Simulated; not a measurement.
# Ga4Ti2Er, PBE: a self-consistent calculation at fixed positions

Program: an electronic-structure code (development build), plane waves with its own PAW datasets. The cell is disordered. It was generated, and needn't be a real material.

## Input

Lengths are in Å, energies in eV and positions fractional. Keys for the starting density, mixing and convergence are left out.

```yaml
crystal:
  lattice:
    - [4.802861, 0.345529, -0.073436]
    - [-0.180839, 5.175822, -0.732305]
    - [0.494599, -0.30251, 5.093217]
  atoms:
    - { symbol: Ga, position: [0.897346, 0.885368, 0.885003] }
    - { symbol: Ga, position: [0.391309, 0.905045, 0.823398] }
    - { symbol: Ga, position: [0.186805, 0.473809, 0.684713] }
    - { symbol: Ga, position: [0.155597, 0.319551, 0.177279] }
    - { symbol: Ti, position: [0.249773, 0.814138, 0.315279] }
    - { symbol: Ti, position: [0.731903, 0.106338, 0.378873] }
    - { symbol: Er, position: [0.670212, 0.41692, 0.943576] }
kpoints:
  mp_grid: { grid: [4, 4, 4], shift: [0.5, 0.5, 0.5] }
magnetization:
  spin_polarized: false
scf:
  occupations: { method: gaussian, width: 0.0182 }
  lower_state_search: "off"
hamiltonian:
  pseudopotentials: { kind: paw }
  xc: pbe
basis:
  ecutwfc: 420
```

## Result

- Free energy: -32216.2100 eV per cell, -4602.3157 eV per atom (its zero depends on the PAW datasets)
- Energy extrapolated to zero smearing: -32216.2073 eV per cell
- Valence electrons: 98
- k-points at the start of the run: 32
- Spin: not polarised

Electrons near each atom are the smooth valence density's integral over a sphere (radii in Å: Ga 1.40, Ti 1.40, Er 1.40). The spheres may overlap, only waves up to 11 Å⁻¹ are summed, and the values aren't ionic charges.

| Atom | Electrons |
|---|---|
| Ga 1 | 12.40 |
| Ga 2 | 12.39 |
| Ga 3 | 12.27 |
| Ga 4 | 12.34 |
| Ti 5 | 10.87 |
| Ti 6 | 10.83 |
| Er 7 | 20.29 |

Long-wave Fourier components of the smooth valence density, as its integral over the cell times exp(-iG·r), in electrons:

| h k l | d, Å | Re | Im |
|---|---|---|---|
| 0 1 0 | 5.116 | -2.63 | -4.59 |
| 0 0 1 | 5.003 | 20.3 | 8.31 |
| 1 0 0 | 4.794 | 0.91 | -3.73 |
| 0 1 -1 | 4.010 | 1.62 | 2.69 |
| 1 0 1 | 3.621 | -7.35 | 7.17 |
| 1 1 0 | 3.599 | 9.79 | 2.44 |
| 1 -1 0 | 3.405 | -10.5 | 3.12 |
| 1 0 -1 | 3.321 | 0.94 | 17.0 |
| 0 1 1 | 3.259 | -16.6 | -7.53 |
| 1 -1 1 | 3.116 | 18.2 | -16.2 |
| 1 1 -1 | 3.038 | 6.65 | -9.33 |
| 1 1 1 | 2.818 | 2.25 | -12.6 |
| 1 -1 -1 | 2.587 | 4.99 | -16.2 |
| 0 2 0 | 2.558 | 10.3 | 34.4 |

This state isn't known to be the ground state.
